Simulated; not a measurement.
# AgMgAs, a composed functional: a self-consistent calculation at fixed positions

Program: an electronic-structure code (development build), plane waves with its own PAW datasets. The cell matches entry 1509198 of the Crystallography Open Database, at 1.034 times its volume per atom.

## Input

Lengths are in Å, energies in eV and positions fractional. Keys for the starting density, mixing and convergence are left out.

```yaml
crystal:
  lattice:
    - [0.0, 3.154785, 3.154785]
    - [3.154785, 0.0, 3.154785]
    - [3.154785, 3.154785, 0.0]
  atoms:
    - { symbol: Ag, position: [0.25, 0.25, 0.25] }
    - { symbol: Mg, position: [0.0, 0.0, 0.0] }
    - { symbol: As, position: [0.5, 0.5, 0.5] }
kpoints:
  mp_grid: { grid: [5, 5, 5], shift: [0.0, 0.0, 0.0] }
magnetization:
  spin_polarized: false
scf:
  occupations: { method: cold, width: 0.0198 }
  lower_state_search: "off"
hamiltonian:
  pseudopotentials: { kind: paw }
  xc: { exchange: { rpbe: 0.67, slater: 0.33 }, correlation: pbe }
basis:
  ecutwfc: 420
```

## Result

- Free energy: -14270.1721 eV per cell, -4756.7240 eV per atom (its zero depends on the PAW datasets)
- Energy extrapolated to zero smearing: -14270.1720 eV per cell
- Valence electrons: 44
- k-points at the start of the run: 10
- Spin: not polarised

Electrons near each atom are the smooth valence density's integral over a sphere (radii in Å: Ag 1.40, Mg 1.40, As 1.40). The spheres may overlap, only waves up to 11 Å⁻¹ are summed, and the values aren't ionic charges.

| Atom | Electrons |
|---|---|
| Ag 1 | 18.21 |
| Mg 2 | 8.89 |
| As 3 | 14.00 |

Long-wave Fourier components of the smooth valence density, as its integral over the cell times exp(-iG·r), in electrons:

| h k l | d, Å | Re | Im |
|---|---|---|---|
| 0 0 1 | 3.643 | -3.65 | -14.2 |
| 0 1 0 | 3.643 | -3.65 | -14.2 |
| 1 0 0 | 3.643 | -3.65 | -14.2 |
| 1 1 1 | 3.643 | -3.65 | 14.2 |
| 0 1 1 | 3.155 | 4.50 | 0.00 |
| 1 0 1 | 3.155 | 4.50 | 0.00 |
| 1 1 0 | 3.155 | 4.50 | 0.00 |
| 0 1 -1 | 2.231 | 23.5 | 0.00 |
| 1 0 -1 | 2.231 | 23.5 | 0.00 |
| 1 2 1 | 2.231 | 23.5 | 0.00 |
| 1 -1 0 | 2.231 | 23.5 | 0.00 |
| 2 1 1 | 2.231 | 23.5 | 0.00 |
| 1 1 2 | 2.231 | 23.5 | 0.00 |
| 0 1 2 | 1.902 | -1.17 | 7.69 |

This state isn't known to be the ground state.
